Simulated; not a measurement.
# Ni4S4Ge4, a composed functional: a self-consistent calculation at fixed positions

Program: an electronic-structure code (development build), plane waves with its own PAW datasets. The cell is a known structure type with other elements put in, at an estimated volume. It was generated, and needn't be a real material.

## Input

Lengths are in Å, energies in eV and positions fractional. Keys for the starting density, mixing and convergence are left out.

```yaml
crystal:
  lattice:
    - [5.574744, 0.0, 0.0]
    - [0.0, 5.574744, 0.0]
    - [0.0, 0.0, 5.574744]
  atoms:
    - { symbol: Ni, position: [0.976, 0.976, 0.976] }
    - { symbol: Ni, position: [0.524, 0.024, 0.476] }
    - { symbol: Ni, position: [0.476, 0.524, 0.024] }
    - { symbol: Ni, position: [0.024, 0.476, 0.524] }
    - { symbol: S, position: [0.39, 0.39, 0.39] }
    - { symbol: S, position: [0.11, 0.61, 0.89] }
    - { symbol: S, position: [0.89, 0.11, 0.61] }
    - { symbol: S, position: [0.61, 0.89, 0.11] }
    - { symbol: Ge, position: [0.625, 0.625, 0.625] }
    - { symbol: Ge, position: [0.875, 0.375, 0.125] }
    - { symbol: Ge, position: [0.125, 0.875, 0.375] }
    - { symbol: Ge, position: [0.375, 0.125, 0.875] }
kpoints:
  mp_grid: { grid: [3, 3, 3], shift: [0.0, 0.0, 0.0] }
magnetization:
  spin_polarized: false
scf:
  occupations: { method: fermi_dirac }
  lower_state_search: "off"
hamiltonian:
  pseudopotentials: { kind: paw }
  xc: { exchange: { rpw86: 0.41, slater: 0.59 }, correlation: pbesol }
total_charge: 2
basis:
  ecutwfc: 420
```

## Result

- Free energy: -43736.1239 eV per cell, -3644.6770 eV per atom (its zero depends on the PAW datasets)
- Energy extrapolated to zero smearing: -43736.0428 eV per cell
- Valence electrons: 150
- k-points at the start of the run: 4
- Spin: not polarised

Electrons near each atom are the smooth valence density's integral over a sphere (radii in Å: Ni 1.38, S 1.32, Ge 1.40). The spheres may overlap, only waves up to 11 Å⁻¹ are summed, and the values aren't ionic charges.

| Atom | Electrons |
|---|---|
| Ni 1 | 18.06 |
| Ni 2 | 18.06 |
| Ni 3 | 18.06 |
| Ni 4 | 18.06 |
| S 5 | 5.47 |
| S 6 | 5.47 |
| S 7 | 5.47 |
| S 8 | 5.47 |
| Ge 9 | 12.81 |
| Ge 10 | 12.81 |
| Ge 11 | 12.81 |
| Ge 12 | 12.81 |

Long-wave Fourier components of the smooth valence density, as its integral over the cell times exp(-iG·r), in electrons:

| h k l | d, Å | Re | Im |
|---|---|---|---|
| 0 1 1 | 3.942 | 0.00 | -5.84 |
| 0 1 -1 | 3.942 | 0.00 | -5.84 |
| 1 0 1 | 3.942 | 0.00 | -5.84 |
| 1 0 -1 | 3.942 | 0.00 | 5.84 |
| 1 1 0 | 3.942 | 0.00 | -5.84 |
| 1 -1 0 | 3.942 | 0.00 | -5.84 |
| 1 1 1 | 3.219 | 34.9 | -11.3 |
| 1 1 -1 | 3.219 | 34.9 | 11.3 |
| 1 -1 1 | 3.219 | 34.9 | 11.3 |
| 1 -1 -1 | 3.219 | 34.9 | -11.3 |
| 0 0 2 | 2.787 | 51.7 | 0.00 |
| 0 2 0 | 2.787 | 51.7 | 0.00 |
| 2 0 0 | 2.787 | 51.7 | 0.00 |
| 0 1 2 | 2.493 | 0.00 | 33.3 |

This state isn't known to be the ground state.
